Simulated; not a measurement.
# Rh3Cr3As3, PBE: a self-consistent calculation at fixed positions

Program: an electronic-structure code (development build), plane waves with its own PAW datasets. The cell is a crystal's, with a point defect. It was generated, and needn't be a real material.

## Input

Lengths are in Å, energies in eV and positions fractional. Keys for the starting density, mixing and convergence are left out.

```yaml
crystal:
  lattice:
    - [6.30937, 0.021246, 0.05758]
    - [-3.136286, 5.490059, 0.025248]
    - [0.033534, 0.03634, 3.73825]
  atoms:
    - { symbol: Rh, position: [0.268051, 0.991443, 0.999354] }
    - { symbol: Rh, position: [0.722338, 0.739314, 0.021499] }
    - { symbol: Rh, position: [0.00404, 0.26888, 0.007513] }
    - { symbol: Cr, position: [0.590033, 0.995852, 0.508851] }
    - { symbol: As, position: [0.418178, 0.422623, 0.521078] }
    - { symbol: Cr, position: [0.989025, 0.582457, 0.485022] }
    - { symbol: As, position: [0.993336, 0.008201, 0.500572] }
    - { symbol: Cr, position: [0.330284, 0.678934, 0.983307] }
    - { symbol: As, position: [0.675148, 0.332803, 0.012452] }
kpoints:
  mp_grid: { grid: [4, 4, 5], shift: [0.0, 0.5, 0.5] }
magnetization:
  spin_polarized: false
scf:
  occupations: { method: fermi_dirac }
  lower_state_search: "off"
hamiltonian:
  pseudopotentials: { kind: paw }
  xc: pbe
basis:
  ecutwfc: 420
```

## Result

- Free energy: -43908.3789 eV per cell, -4878.7088 eV per atom (its zero depends on the PAW datasets)
- Energy extrapolated to zero smearing: -43908.2197 eV per cell
- Valence electrons: 138
- k-points at the start of the run: 40
- Spin: not polarised

Electrons near each atom are the smooth valence density's integral over a sphere (radii in Å: Rh 1.40, Cr 1.40, As 1.40). The spheres may overlap, only waves up to 11 Å⁻¹ are summed, and the values aren't ionic charges.

| Atom | Electrons |
|---|---|
| Rh 1 | 16.58 |
| Rh 2 | 16.57 |
| Rh 3 | 16.64 |
| Cr 4 | 13.37 |
| As 5 | 14.07 |
| Cr 6 | 13.29 |
| As 7 | 14.57 |
| Cr 8 | 14.05 |
| As 9 | 14.65 |

Long-wave Fourier components of the smooth valence density, as its integral over the cell times exp(-iG·r), in electrons:

| h k l | d, Å | Re | Im |
|---|---|---|---|
| 0 1 0 | 5.500 | 3.26 | 0.23 |
| 1 0 0 | 5.488 | 2.17 | 1.94 |
| 1 -1 0 | 5.457 | 2.11 | 2.41 |
| 0 0 1 | 3.737 | 15.4 | -0.87 |
| 1 1 0 | 3.179 | 5.77 | -8.25 |
| 1 -2 0 | 3.161 | 4.40 | -2.99 |
| 2 -1 0 | 3.154 | 2.89 | 6.29 |
| 1 0 1 | 3.126 | -0.70 | -3.84 |
| 0 1 1 | 3.119 | -2.43 | 0.93 |
| 1 -1 1 | 3.092 | -9.27 | -0.69 |
| 1 -1 -1 | 3.075 | -6.00 | -0.93 |
| 0 1 -1 | 3.063 | -3.24 | 0.25 |
| 1 0 -1 | 3.053 | -7.73 | 1.98 |
| 0 2 0 | 2.750 | 8.03 | 3.13 |

This state isn't known to be the ground state.
